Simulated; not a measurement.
# BaFeO3, HSE06: a self-consistent calculation at fixed positions

Program: an electronic-structure code (development build), plane waves with its own PAW datasets. The cell is a known structure type with other elements put in, at an estimated volume. It was generated, and needn't be a real material.

## Input

Lengths are in Å, energies in eV and positions fractional. Keys for the starting density, mixing and convergence are left out.

```yaml
crystal:
  lattice:
    - [3.94277894, 0.0, 0.0]
    - [0.010601, 3.94276896, 0.0]
    - [0.010601, 0.01057106, 3.942749]
  atoms:
    - { symbol: Ba, position: [0.0, 0.0, 0.0] }
    - { symbol: Fe, position: [0.4864, 0.4864, 0.4864], spin: 4.0 }
    - { symbol: O, position: [0.5093, 0.5093, 0.0181] }
    - { symbol: O, position: [0.0181, 0.5093, 0.5093] }
    - { symbol: O, position: [0.5093, 0.0181, 0.5093] }
kpoints:
  mp_grid: { grid: [3, 3, 3], shift: [0, 0, 0] }
magnetization:
  spin_polarized: true
scf:
  occupations: { method: fermi_dirac }
hamiltonian:
  pseudopotentials: { kind: paw }
  xc: hse06
basis:
  ecutwfc: 420
```

## Result

The hybrid ran on the mesh above. Its free energy and density were then corrected to a 5×5×5 mesh, by adding the change that a PBE run showed between the two meshes.

- Free energy: -12137.2427 eV per cell, -2427.4485 eV per atom (its zero depends on the PAW datasets)
- Valence electrons: 44
- k-points at the start of the run: 6
- Spin: collinear
- Total spin moment of the cell: about 4.0 μB

Electrons near each atom are the smooth valence density's integral over a sphere (radii in Å: Ba 1.40, Fe 1.40, O 0.95). The spheres may overlap, only waves up to 11 Å⁻¹ are summed, and the values aren't ionic charges. The spin moments are the program's own, from other spheres that don't overlap.

| Atom | Electrons | Spin moment, μB |
|---|---|---|
| Ba 1 | 7.45 | 0.01 |
| Fe 2 | 16.32 | 3.44 |
| O 3 | 5.70 | 0.06 |
| O 4 | 5.70 | 0.06 |
| O 5 | 5.70 | 0.06 |

Long-wave Fourier components of the smooth valence density, as the integral over the cell of the density times exp(-iG·r), in electrons:

| h k l | d, Å | Re | Im |
|---|---|---|---|
| 0 1 0 | 3.943 | -12.5 | -1.08 |
| 1 0 0 | 3.943 | -12.5 | -1.08 |
| 0 0 1 | 3.943 | -12.5 | -1.08 |
| 0 1 1 | 2.792 | 9.24 | 2.83 |
| 1 0 1 | 2.792 | 9.24 | 2.83 |
| 1 1 0 | 2.792 | 9.24 | 2.83 |
| 0 1 -1 | 2.784 | 9.29 | 0.00 |
| 1 0 -1 | 2.784 | 9.29 | 0.00 |
| 1 -1 0 | 2.784 | 9.29 | 0.00 |
| 1 1 1 | 2.283 | 3.15 | -4.87 |
| 1 1 -1 | 2.274 | 3.10 | -1.63 |
| 1 -1 1 | 2.274 | 3.10 | -1.63 |
| 1 -1 -1 | 2.274 | 3.10 | 1.63 |
| 0 2 0 | 1.971 | 17.7 | 0.02 |

This state isn't known to be the ground state. The atoms' spin moments are those before the correction to the finer mesh. A hybrid can settle in a wrong state on a partly filled d or f shell, so these values are doubtful.
